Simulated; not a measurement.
# SrSn2Ag2, a composed functional: a self-consistent calculation at fixed positions

Program: an electronic-structure code (development build), plane waves with its own PAW datasets. The cell matches entry 7209363 of the Crystallography Open Database, at 0.996 times its volume per atom.

## Input

Lengths are in Å, energies in eV and positions fractional. Keys for the starting density, mixing and convergence are left out.

```yaml
crystal:
  lattice:
    - [0.0, 4.663077, 0.0]
    - [4.663077, 0.0, 0.0]
    - [2.331538, 2.331538, -5.856305]
  atoms:
    - { symbol: Sr, position: [0.0, 0.0, 0.0] }
    - { symbol: Sn, position: [0.381, 0.381, 0.238] }
    - { symbol: Sn, position: [0.619, 0.619, 0.762] }
    - { symbol: Ag, position: [0.75, 0.25, 0.5] }
    - { symbol: Ag, position: [0.25, 0.75, 0.5] }
kpoints:
  mp_grid: { grid: [3, 3, 2], shift: [0, 0, 0] }
magnetization:
  spin_polarized: false
scf:
  occupations: { method: fermi_dirac, width: 0.0326 }
hamiltonian:
  pseudopotentials: { kind: paw }
  xc:
    exchange: pbe
    correlation: pbe
    exx: { coeff: 0.417, omega: 0.123 }
basis:
  ecutwfc: 420
```

## Result

The hybrid ran on the mesh above. Its free energy and density were then corrected to a 4×4×3 mesh, by adding the change that a PBE run showed between the two meshes.

- Free energy: -30804.9334 eV per cell, -6160.9867 eV per atom (its zero depends on the PAW datasets)
- Valence electrons: 76
- k-points at the start of the run: 8
- Spin: not polarised

Electrons near each atom are the smooth valence density's integral over a sphere (radii in Å: Sr 1.40, Sn 1.40, Ag 1.40). The spheres may overlap, only waves up to 11 Å⁻¹ are summed, and the values aren't ionic charges.

| Atom | Electrons |
|---|---|
| Sr 1 | 7.96 |
| Sn 2 | 12.32 |
| Sn 3 | 12.32 |
| Ag 4 | 18.13 |
| Ag 5 | 18.13 |

Long-wave Fourier components of the smooth valence density, as its integral over the cell times exp(-iG·r), in electrons:

| h k l | d, Å | Re | Im |
|---|---|---|---|
| 0 0 1 | 5.856 | -24.3 | 0.00 |
| 0 1 0 | 4.332 | -8.95 | 0.00 |
| 1 0 0 | 4.332 | -8.95 | 0.00 |
| 0 1 1 | 4.332 | -8.97 | 0.00 |
| 1 0 1 | 4.332 | -8.97 | 0.00 |
| 1 1 1 | 3.297 | -4.36 | 0.00 |
| 1 -1 0 | 3.297 | -4.42 | 0.00 |
| 0 1 -1 | 2.994 | 14.7 | 0.00 |
| 1 0 -1 | 2.994 | 14.7 | 0.00 |
| 0 1 2 | 2.994 | 14.7 | 0.00 |
| 1 0 2 | 2.994 | 14.7 | 0.00 |
| 0 0 2 | 2.928 | 13.5 | 0.00 |
| 1 1 0 | 2.873 | 30.0 | 0.00 |
| 1 1 2 | 2.873 | 30.0 | 0.00 |

This state isn't known to be the ground state.
